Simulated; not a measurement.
# Se4O8, PBE: a self-consistent calculation at fixed positions

Program: an electronic-structure code (development build), plane waves with its own PAW datasets. The cell is a known structure type with other elements put in, then strained and with its atoms displaced. It was generated, and needn't be a real material.

## Input

Lengths are in Å, energies in eV and positions fractional. Keys for the starting density, mixing and convergence are left out.

```yaml
crystal:
  lattice:
    - [4.610532, 0.010818, 0.017203]
    - [0.010818, 4.643593, -0.028468]
    - [0.027242, -0.04508, 7.297235]
  atoms:
    - { symbol: Se, position: [0.040646, 0.037774, 0.993864] }
    - { symbol: Se, position: [0.47341, 0.531271, 0.255769] }
    - { symbol: Se, position: [0.973909, 0.974292, 0.501711] }
    - { symbol: Se, position: [0.526251, 0.457534, 0.744044] }
    - { symbol: O, position: [0.177932, 0.215113, 0.217776] }
    - { symbol: O, position: [0.254585, 0.687915, 0.460151] }
    - { symbol: O, position: [0.790878, 0.756131, 0.704073] }
    - { symbol: O, position: [0.72656, 0.329275, 0.965714] }
    - { symbol: O, position: [0.680668, 0.277669, 0.543105] }
    - { symbol: O, position: [0.782555, 0.830141, 0.283045] }
    - { symbol: O, position: [0.322519, 0.720654, 0.016683] }
    - { symbol: O, position: [0.217998, 0.178562, 0.791207] }
kpoints:
  mp_grid: { grid: [4, 4, 3], shift: [0.5, 0.0, 0.0] }
magnetization:
  spin_polarized: false
scf:
  occupations: { method: fermi_dirac }
  lower_state_search: "off"
hamiltonian:
  pseudopotentials: { kind: paw }
  xc: pbe
basis:
  ecutwfc: 420
```

## Result

- Free energy: -26400.1528 eV per cell, -2200.0127 eV per atom (its zero depends on the PAW datasets)
- Energy extrapolated to zero smearing: -26400.1522 eV per cell
- Valence electrons: 112
- k-points at the start of the run: 24
- Spin: not polarised

Electrons near each atom are the smooth valence density's integral over a sphere (radii in Å: Se 1.40, O 0.95). The spheres may overlap, only waves up to 11 Å⁻¹ are summed, and the values aren't ionic charges.

| Atom | Electrons |
|---|---|
| Se 1 | 15.42 |
| Se 2 | 14.96 |
| Se 3 | 15.30 |
| Se 4 | 15.56 |
| O 5 | 5.58 |
| O 6 | 5.65 |
| O 7 | 5.63 |
| O 8 | 5.59 |
| O 9 | 5.68 |
| O 10 | 5.58 |
| O 11 | 5.54 |
| O 12 | 5.69 |

Long-wave Fourier components of the smooth valence density, as its integral over the cell times exp(-iG·r), in electrons:

| h k l | d, Å | Re | Im |
|---|---|---|---|
| 0 0 1 | 7.297 | -1.00 | 1.27 |
| 0 1 0 | 4.643 | -0.05 | -1.57 |
| 1 0 0 | 4.610 | 0.07 | -0.79 |
| 0 1 -1 | 3.939 | -8.26 | -7.78 |
| 1 0 1 | 3.911 | -7.34 | -9.55 |
| 0 1 1 | 3.896 | 8.91 | -8.87 |
| 1 0 -1 | 3.884 | 7.40 | -7.84 |
| 0 0 2 | 3.648 | 0.43 | 1.27 |
| 1 1 0 | 3.279 | 44.7 | -2.20 |
| 1 -1 0 | 3.264 | 45.0 | -1.34 |
| 1 -1 1 | 2.995 | 13.7 | 0.34 |
| 1 1 -1 | 2.995 | -1.55 | -15.8 |
| 1 1 1 | 2.987 | -0.49 | -15.4 |
| 1 -1 -1 | 2.964 | -14.5 | 0.60 |

This state isn't known to be the ground state.
